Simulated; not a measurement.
# Sn4Pd4, a composed functional: a self-consistent calculation at fixed positions

Program: an electronic-structure code (development build), plane waves with its own PAW datasets. The cell is a known structure type with other elements put in, then strained and with its atoms displaced. It was generated, and needn't be a real material.

## Input

Lengths are in Å, energies in eV and positions fractional. Keys for the starting density, mixing and convergence are left out.

```yaml
crystal:
  lattice:
    - [6.059917, -0.033373, -0.013536]
    - [-0.020092, 3.713337, -0.025817]
    - [-0.014653, -0.04642, 6.59871]
  atoms:
    - { symbol: Sn, position: [0.151921, 0.241707, 0.568826] }
    - { symbol: Sn, position: [0.345926, 0.751408, 0.06072] }
    - { symbol: Sn, position: [0.717574, 0.233874, 0.963711] }
    - { symbol: Sn, position: [0.817272, 0.754666, 0.424758] }
    - { symbol: Pd, position: [0.979945, 0.278181, 0.203876] }
    - { symbol: Pd, position: [0.51672, 0.780703, 0.672814] }
    - { symbol: Pd, position: [0.493121, 0.298896, 0.315531] }
    - { symbol: Pd, position: [0.004357, 0.747182, 0.795991] }
kpoints:
  mp_grid: { grid: [3, 5, 3], shift: [0.0, 0.5, 0.5] }
magnetization:
  spin_polarized: false
scf:
  occupations: { method: fermi_dirac, width: 0.0779 }
  lower_state_search: "off"
hamiltonian:
  pseudopotentials: { kind: paw }
  xc:
    exchange: { pbe: { weight: 1.0, kappa: 0.892, mu: 0.2053 } }
    correlation: { pbe: { weight: 1.0, beta: 0.0781 } }
basis:
  ecutwfc: 420
```

## Result

- Free energy: -51877.4205 eV per cell, -6484.6776 eV per atom (its zero depends on the PAW datasets)
- Energy extrapolated to zero smearing: -51877.3872 eV per cell
- Valence electrons: 128
- k-points at the start of the run: 23
- Spin: not polarised

Electrons near each atom are the smooth valence density's integral over a sphere (radii in Å: Sn 1.40, Pd 1.40). The spheres may overlap, only waves up to 11 Å⁻¹ are summed, and the values aren't ionic charges.

| Atom | Electrons |
|---|---|
| Sn 1 | 12.48 |
| Sn 2 | 12.36 |
| Sn 3 | 12.60 |
| Sn 4 | 12.61 |
| Pd 5 | 17.72 |
| Pd 6 | 17.34 |
| Pd 7 | 17.47 |
| Pd 8 | 17.50 |

Long-wave Fourier components of the smooth valence density, as its integral over the cell times exp(-iG·r), in electrons:

| h k l | d, Å | Re | Im |
|---|---|---|---|
| 0 0 1 | 6.598 | -3.58 | -2.73 |
| 1 0 0 | 6.060 | 2.54 | 5.57 |
| 1 0 -1 | 4.473 | 1.25 | -1.77 |
| 1 0 1 | 4.453 | 6.52 | 4.15 |
| 0 1 0 | 3.713 | -2.27 | 0.64 |
| 0 0 2 | 3.299 | -11.5 | -2.96 |
| 0 1 -1 | 3.255 | 32.3 | -8.83 |
| 0 1 1 | 3.217 | -32.0 | 6.48 |
| 1 -1 0 | 3.181 | -1.56 | 5.34 |
| 1 1 0 | 3.151 | -0.12 | -3.74 |
| 2 0 0 | 3.030 | 27.7 | 3.69 |
| 1 0 -2 | 2.903 | 11.6 | -1.59 |
| 1 0 2 | 2.892 | -20.8 | 3.55 |
| 1 -1 1 | 2.877 | -28.1 | -0.50 |

This state isn't known to be the ground state.
